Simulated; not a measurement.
# O4F4H4Pb4, PBE: a self-consistent calculation at fixed positions

Program: an electronic-structure code (development build), plane waves with its own PAW datasets. The cell is a known structure type with other elements put in, at an estimated volume. It was generated, and needn't be a real material.

## Input

Lengths are in Å, energies in eV and positions fractional. Keys for the starting density, mixing and convergence are left out.

```yaml
crystal:
  lattice:
    - [5.105979, 0.0, 0.0]
    - [0.0, 6.090549, 0.0]
    - [0.0, 0.0, 7.054543]
  atoms:
    - { symbol: O, position: [0.5348, 0.0965, 0.1222] }
    - { symbol: O, position: [0.9652, 0.9035, 0.6222] }
    - { symbol: O, position: [0.0348, 0.4035, 0.8778] }
    - { symbol: O, position: [0.4652, 0.5965, 0.3778] }
    - { symbol: F, position: [0.4099, 0.1076, 0.6233] }
    - { symbol: F, position: [0.0901, 0.8924, 0.1233] }
    - { symbol: F, position: [0.9099, 0.3924, 0.3767] }
    - { symbol: F, position: [0.5901, 0.6076, 0.8767] }
    - { symbol: H, position: [0.3565, 0.0076, 0.1305] }
    - { symbol: H, position: [0.1435, 0.9924, 0.6305] }
    - { symbol: H, position: [0.8565, 0.4924, 0.8695] }
    - { symbol: H, position: [0.6435, 0.5076, 0.3695] }
    - { symbol: Pb, position: [0.2459, 0.5066, 0.6159] }
    - { symbol: Pb, position: [0.2541, 0.4934, 0.1159] }
    - { symbol: Pb, position: [0.7459, 0.9934, 0.3841] }
    - { symbol: Pb, position: [0.7541, 0.0066, 0.8841] }
kpoints:
  mp_grid: { grid: [4, 3, 3], shift: [0.0, 0.0, 0.0] }
magnetization:
  spin_polarized: false
scf:
  occupations: { method: tetrahedron }
  lower_state_search: "off"
hamiltonian:
  pseudopotentials: { kind: paw }
  xc: pbe
basis:
  ecutwfc: 420
```

## Result

- Free energy: -53190.6518 eV per cell, -3324.4157 eV per atom (its zero depends on the PAW datasets)
- Valence electrons: 112
- k-points at the start of the run: 12
- Spin: not polarised

Electrons near each atom are the smooth valence density's integral over a sphere (radii in Å: O 0.95, F 0.96, H 0.66, Pb 1.40). The spheres may overlap, only waves up to 11 Å⁻¹ are summed, and the values aren't ionic charges.

| Atom | Electrons |
|---|---|
| O 1 | 5.85 |
| O 2 | 5.85 |
| O 3 | 5.85 |
| O 4 | 5.85 |
| F 5 | 6.69 |
| F 6 | 6.69 |
| F 7 | 6.69 |
| F 8 | 6.69 |
| H 9 | 0.87 |
| H 10 | 0.87 |
| H 11 | 0.87 |
| H 12 | 0.87 |
| Pb 13 | 12.03 |
| Pb 14 | 12.03 |
| Pb 15 | 12.03 |
| Pb 16 | 12.03 |

Long-wave Fourier components of the smooth valence density, as its integral over the cell times exp(-iG·r), in electrons:

| h k l | d, Å | Re | Im |
|---|---|---|---|
| 0 1 1 | 4.610 | 0.00 | 1.07 |
| 0 1 -1 | 4.610 | 0.00 | 1.07 |
| 1 0 1 | 4.136 | 0.00 | 1.60 |
| 1 0 -1 | 4.136 | 0.00 | -1.60 |
| 1 1 0 | 3.913 | 0.00 | 28.7 |
| 1 -1 0 | 3.913 | 0.00 | 28.7 |
| 0 0 2 | 3.527 | 4.87 | 0.00 |
| 1 1 1 | 3.422 | -0.64 | -6.17 |
| 1 1 -1 | 3.422 | -0.64 | 6.17 |
| 1 -1 1 | 3.422 | -0.64 | 6.17 |
| 1 -1 -1 | 3.422 | -0.64 | -6.17 |
| 0 1 2 | 3.052 | 0.00 | -4.24 |
| 0 1 -2 | 3.052 | 0.00 | 4.24 |
| 0 2 0 | 3.045 | 43.6 | 0.00 |

This state isn't known to be the ground state.
